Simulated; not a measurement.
# Cu2Al2O4, PBEsol: a self-consistent calculation at fixed positions

Program: an electronic-structure code (development build), plane waves with its own PAW datasets. The cell is strained, with displaced atoms. It was generated, and needn't be a real material.

## Input

Lengths are in Å, energies in eV and positions fractional. Keys for the starting density, mixing and convergence are left out.

```yaml
crystal:
  lattice:
    - [1.350764, 2.362719, 0.05005]
    - [-1.453859, 2.422241, 0.013205]
    - [0.145588, 0.144305, 11.943398]
  atoms:
    - { symbol: Cu, position: [0.387136, 0.259911, 0.248482] }
    - { symbol: Cu, position: [0.626365, 0.690012, 0.745196] }
    - { symbol: Al, position: [0.998643, 0.994589, 0.998804] }
    - { symbol: Al, position: [0.000291, 0.005258, 0.488444] }
    - { symbol: O, position: [0.298698, 0.315009, 0.089121] }
    - { symbol: O, position: [0.69383, 0.621898, 0.580315] }
    - { symbol: O, position: [0.341614, 0.410053, 0.40968] }
    - { symbol: O, position: [0.690982, 0.691735, 0.903816] }
kpoints:
  mp_grid: { grid: [7, 7, 2], shift: [0.5, 0.5, 0.0] }
magnetization:
  spin_polarized: false
scf:
  occupations: { method: fermi_dirac }
  lower_state_search: "off"
hamiltonian:
  pseudopotentials: { kind: paw }
  xc: pbesol
basis:
  ecutwfc: 420
```

## Result

- Free energy: -16475.4201 eV per cell, -2059.4275 eV per atom (its zero depends on the PAW datasets)
- Energy extrapolated to zero smearing: -16475.4195 eV per cell
- Valence electrons: 68
- k-points at the start of the run: 50
- Spin: not polarised

Electrons near each atom are the smooth valence density's integral over a sphere (radii in Å: Cu 1.40, Al 1.40, O 0.95). The spheres may overlap, only waves up to 11 Å⁻¹ are summed, and the values aren't ionic charges.

| Atom | Electrons |
|---|---|
| Cu 1 | 18.68 |
| Cu 2 | 18.65 |
| Al 3 | 3.66 |
| Al 4 | 4.16 |
| O 5 | 5.80 |
| O 6 | 5.78 |
| O 7 | 5.87 |
| O 8 | 5.78 |

Long-wave Fourier components of the smooth valence density, as the integral over the cell of the density times exp(-iG·r), in electrons:

| h k l | d, Å | Re | Im |
|---|---|---|---|
| 0 0 1 | 11.937 | -0.67 | -0.25 |
| 0 0 2 | 5.969 | -21.5 | -0.58 |
| 0 0 3 | 3.979 | -0.41 | -0.17 |
| 0 0 4 | 2.984 | 18.9 | 1.28 |
| 0 1 0 | 2.464 | -14.4 | -0.23 |
| 0 1 -1 | 2.418 | 34.0 | 2.41 |
| 0 1 1 | 2.409 | -28.2 | -4.60 |
| 1 1 0 | 2.390 | -19.8 | -1.20 |
| 0 0 5 | 2.388 | -1.97 | 0.10 |
| 1 0 0 | 2.373 | -24.3 | 1.06 |
| 1 1 1 | 2.356 | 24.8 | 1.99 |
| 1 0 1 | 2.343 | -23.5 | 0.12 |
| 1 1 -1 | 2.332 | -31.2 | -1.41 |
| 1 0 -1 | 2.312 | 25.1 | -1.93 |

This state isn't known to be the ground state.
